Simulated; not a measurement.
# Pt4Lu4Si4, r2SCAN: a self-consistent calculation at fixed positions

Program: an electronic-structure code (development build), plane waves with its own PAW datasets. The cell is a known structure type with other elements put in, at an estimated volume. It was generated, and needn't be a real material.

## Input

Lengths are in Å, energies in eV and positions fractional. Keys for the starting density, mixing and convergence are left out.

```yaml
crystal:
  lattice:
    - [6.922571, 0.0, 0.0]
    - [0.0, 4.094254, 0.0]
    - [0.0, 0.0, 7.911585]
  atoms:
    - { symbol: Pt, position: [0.14563, 0.25, 0.0638] }
    - { symbol: Pt, position: [0.35437, 0.75, 0.5638] }
    - { symbol: Pt, position: [0.64563, 0.25, 0.4362] }
    - { symbol: Pt, position: [0.85437, 0.75, 0.9362] }
    - { symbol: Lu, position: [0.02422, 0.25, 0.67823] }
    - { symbol: Lu, position: [0.47578, 0.75, 0.17823] }
    - { symbol: Lu, position: [0.52422, 0.25, 0.82177] }
    - { symbol: Lu, position: [0.97578, 0.75, 0.32177] }
    - { symbol: Si, position: [0.26297, 0.25, 0.37804] }
    - { symbol: Si, position: [0.23703, 0.75, 0.87804] }
    - { symbol: Si, position: [0.76297, 0.25, 0.12196] }
    - { symbol: Si, position: [0.73703, 0.75, 0.62196] }
kpoints:
  mp_grid: { grid: [3, 5, 3], shift: [0.0, 0.5, 0.0] }
magnetization:
  spin_polarized: false
scf:
  occupations: { method: fermi_dirac, width: 0.0189 }
  lower_state_search: "off"
hamiltonian:
  pseudopotentials: { kind: paw }
  xc: r2scan
basis:
  ecutwfc: 500
```

## Result

- Free energy: -111691.8396 eV per cell, -9307.6533 eV per atom (its zero depends on the PAW datasets)
- Energy extrapolated to zero smearing: -111691.8330 eV per cell
- Valence electrons: 188
- k-points at the start of the run: 12
- Spin: not polarised

Electrons near each atom are the smooth valence density's integral over a sphere (radii in Å: Pt 1.40, Lu 1.40, Si 1.40). The spheres may overlap, only waves up to 11 Å⁻¹ are summed, and the values aren't ionic charges.

| Atom | Electrons |
|---|---|
| Pt 1 | 17.04 |
| Pt 2 | 17.04 |
| Pt 3 | 17.04 |
| Pt 4 | 17.04 |
| Lu 5 | 22.87 |
| Lu 6 | 22.87 |
| Lu 7 | 22.87 |
| Lu 8 | 22.87 |
| Si 9 | 3.48 |
| Si 10 | 3.48 |
| Si 11 | 3.48 |
| Si 12 | 3.48 |

Long-wave Fourier components of the smooth valence density, as its integral over the cell times exp(-iG·r), in electrons:

| h k l | d, Å | Re | Im |
|---|---|---|---|
| 1 0 1 | 5.210 | -2.68 | 0.00 |
| 1 0 -1 | 5.210 | -2.68 | 0.00 |
| 0 0 2 | 3.956 | -11.3 | 0.00 |
| 0 1 1 | 3.636 | 43.7 | 0.00 |
| 0 1 -1 | 3.636 | -43.7 | 0.00 |
| 2 0 0 | 3.461 | 52.1 | 0.00 |
| 1 0 2 | 3.435 | -30.6 | 0.00 |
| 1 0 -2 | 3.435 | 30.6 | 0.00 |
| 1 1 1 | 3.219 | -25.4 | 0.00 |
| 1 1 -1 | 3.219 | -25.4 | 0.00 |
| 1 -1 1 | 3.219 | 25.4 | 0.00 |
| 1 -1 -1 | 3.219 | 25.4 | 0.00 |
| 2 0 1 | 3.171 | 2.37 | 0.00 |
| 2 0 -1 | 3.171 | -2.37 | 0.00 |

This state isn't known to be the ground state.
